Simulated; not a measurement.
# NaO2Rh, PBE: a self-consistent calculation at fixed positions

Program: an electronic-structure code (development build), plane waves with its own PAW datasets. The cell is a slab in vacuum. It was generated, and needn't be a real material.

## Input

Lengths are in Å, energies in eV and positions fractional. Keys for the starting density, mixing and convergence are left out.

```yaml
crystal:
  lattice:
    - [5.456963, 0.0, 0.0]
    - [-0.9729, -2.901419, 0.0]
    - [0.0, 0.0, 14.826643]
  atoms:
    - { symbol: Na, position: [0.000927, 0.080526, 0.023624] }
    - { symbol: O, position: [0.67839, 0.415347, 0.06514] }
    - { symbol: O, position: [0.21803, 0.180702, 0.153852] }
    - { symbol: Rh, position: [0.446262, 0.773116, 0.105602] }
kpoints:
  mp_grid: { grid: [4, 6, 1], shift: [0.0, 0.0, 0.0] }
magnetization:
  spin_polarized: false
scf:
  occupations: { method: fermi_dirac }
  lower_state_search: "off"
hamiltonian:
  pseudopotentials: { kind: paw }
  xc: pbe
basis:
  ecutwfc: 420
```

## Result

- Free energy: -9021.4406 eV per cell, -2255.3602 eV per atom (its zero depends on the PAW datasets)
- Energy extrapolated to zero smearing: -9021.3483 eV per cell
- Valence electrons: 38
- k-points at the start of the run: 14
- Spin: not polarised

Electrons near each atom are the smooth valence density's integral over a sphere (radii in Å: Na 1.40, O 0.95, Rh 1.40). The spheres may overlap, only waves up to 11 Å⁻¹ are summed, and the values aren't ionic charges.

| Atom | Electrons |
|---|---|
| Na 1 | 8.39 |
| O 2 | 5.57 |
| O 3 | 5.49 |
| Rh 4 | 16.27 |

Long-wave Fourier components of the smooth valence density, as its integral over the cell times exp(-iG·r), in electrons:

| h k l | d, Å | Re | Im |
|---|---|---|---|
| 0 0 1 | 14.827 | 30.6 | -18.9 |
| 0 0 2 | 7.413 | 13.6 | -27.2 |
| 1 0 0 | 5.174 | -6.91 | -5.17 |
| 0 0 3 | 4.942 | -2.02 | -22.6 |
| 1 0 1 | 4.885 | -9.61 | 4.67 |
| 1 0 -1 | 4.885 | 0.94 | -9.06 |
| 1 0 2 | 4.243 | -3.47 | 14.3 |
| 1 0 -2 | 4.243 | 7.67 | -6.44 |
| 0 0 4 | 3.707 | -8.69 | -11.6 |
| 1 0 3 | 3.574 | 8.54 | 16.6 |
| 1 0 -3 | 3.574 | 9.89 | -1.27 |
| 1 0 4 | 3.013 | 18.8 | 9.43 |
| 1 0 -4 | 3.013 | 8.66 | 2.62 |
| 0 0 5 | 2.965 | -6.76 | -2.40 |

This state isn't known to be the ground state.
